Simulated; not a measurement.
# Yb2Au8, PBE: a self-consistent calculation at fixed positions

Program: an electronic-structure code (development build), plane waves with its own PAW datasets. The cell matches entry 1510541 of the Crystallography Open Database, at 1.000 times its volume per atom.

## Input

Lengths are in Å, energies in eV and positions fractional. Keys for the starting density, mixing and convergence are left out.

```yaml
crystal:
  lattice:
    - [-6.62758073, 6.62758073, 4.12773888]
    - [3.31379037, -3.31379037, 2.06386944]
    - [3.31379037, 3.31379037, -2.06386944]
  atoms:
    - { symbol: Yb, position: [0.0, 0.0, 0.0], spin: 0.07 }
    - { symbol: Yb, position: [0.5, 0.0, 0.0], spin: 0.07 }
    - { symbol: Au, position: [0.2, 0.2, 0.6] }
    - { symbol: Au, position: [0.7, 0.2, 0.6] }
    - { symbol: Au, position: [0.1, 0.6, 0.8] }
    - { symbol: Au, position: [0.6, 0.6, 0.8] }
    - { symbol: Au, position: [0.3, 0.8, 0.4] }
    - { symbol: Au, position: [0.8, 0.8, 0.4] }
    - { symbol: Au, position: [0.4, 0.4, 0.2] }
    - { symbol: Au, position: [0.9, 0.4, 0.2] }
kpoints:
  mp_grid: { grid: [3, 5, 4], shift: [0.5, 0.0, 0.0] }
magnetization:
  spin_polarized: true
scf:
  occupations: { method: fermi_dirac }
  lower_state_search: "off"
hamiltonian:
  pseudopotentials: { kind: paw }
  xc: pbe
basis:
  ecutwfc: 420
```

## Result

- Free energy: -132789.3673 eV per cell, -13278.9367 eV per atom (its zero depends on the PAW datasets)
- Valence electrons: 200
- Spin: collinear
- Total spin moment of the cell: about 0.3 μB

Electrons near each atom are the smooth valence density's integral over a sphere (radii in Å: Yb 1.40, Au 1.40). The spheres may overlap, only waves up to 11 Å⁻¹ are summed, and the values aren't ionic charges. The spin moments are the program's own, from other spheres that don't overlap.

| Atom | Electrons | Spin moment, μB |
|---|---|---|
| Yb 1 | 22.22 | 0.14 |
| Yb 2 | 22.22 | 0.14 |
| Au 3 | 17.90 | 0.00 |
| Au 4 | 17.90 | 0.00 |
| Au 5 | 17.90 | 0.00 |
| Au 6 | 17.90 | 0.00 |
| Au 7 | 17.90 | 0.00 |
| Au 8 | 17.90 | 0.00 |
| Au 9 | 17.90 | 0.00 |
| Au 10 | 17.90 | 0.00 |

Long-wave Fourier components of the smooth valence density, as its integral over the cell times exp(-iG·r), in electrons:

| h k l | d, Å | Re | Im |
|---|---|---|---|
| 0 0 1 | 4.686 | 9.35 | 0.00 |
| 2 -1 0 | 4.686 | 9.35 | 0.00 |
| 0 1 0 | 3.504 | 9.25 | 0.00 |
| 0 1 -1 | 3.504 | 9.24 | 0.00 |
| 2 0 -1 | 3.504 | 9.25 | 0.00 |
| 2 0 0 | 3.504 | 9.25 | 0.00 |
| 2 -1 -1 | 3.314 | 9.21 | 0.00 |
| 2 -1 1 | 3.314 | 9.21 | 0.00 |
| 2 -2 0 | 2.408 | 102 | 0.00 |
| 0 1 1 | 2.408 | 9.72 | 0.00 |
| 2 -2 1 | 2.408 | 9.71 | 0.00 |
| 0 1 -2 | 2.408 | 102 | 0.00 |
| 2 0 -2 | 2.408 | 9.71 | 0.00 |
| 2 0 1 | 2.408 | 102 | 0.00 |

This state isn't known to be the ground state.
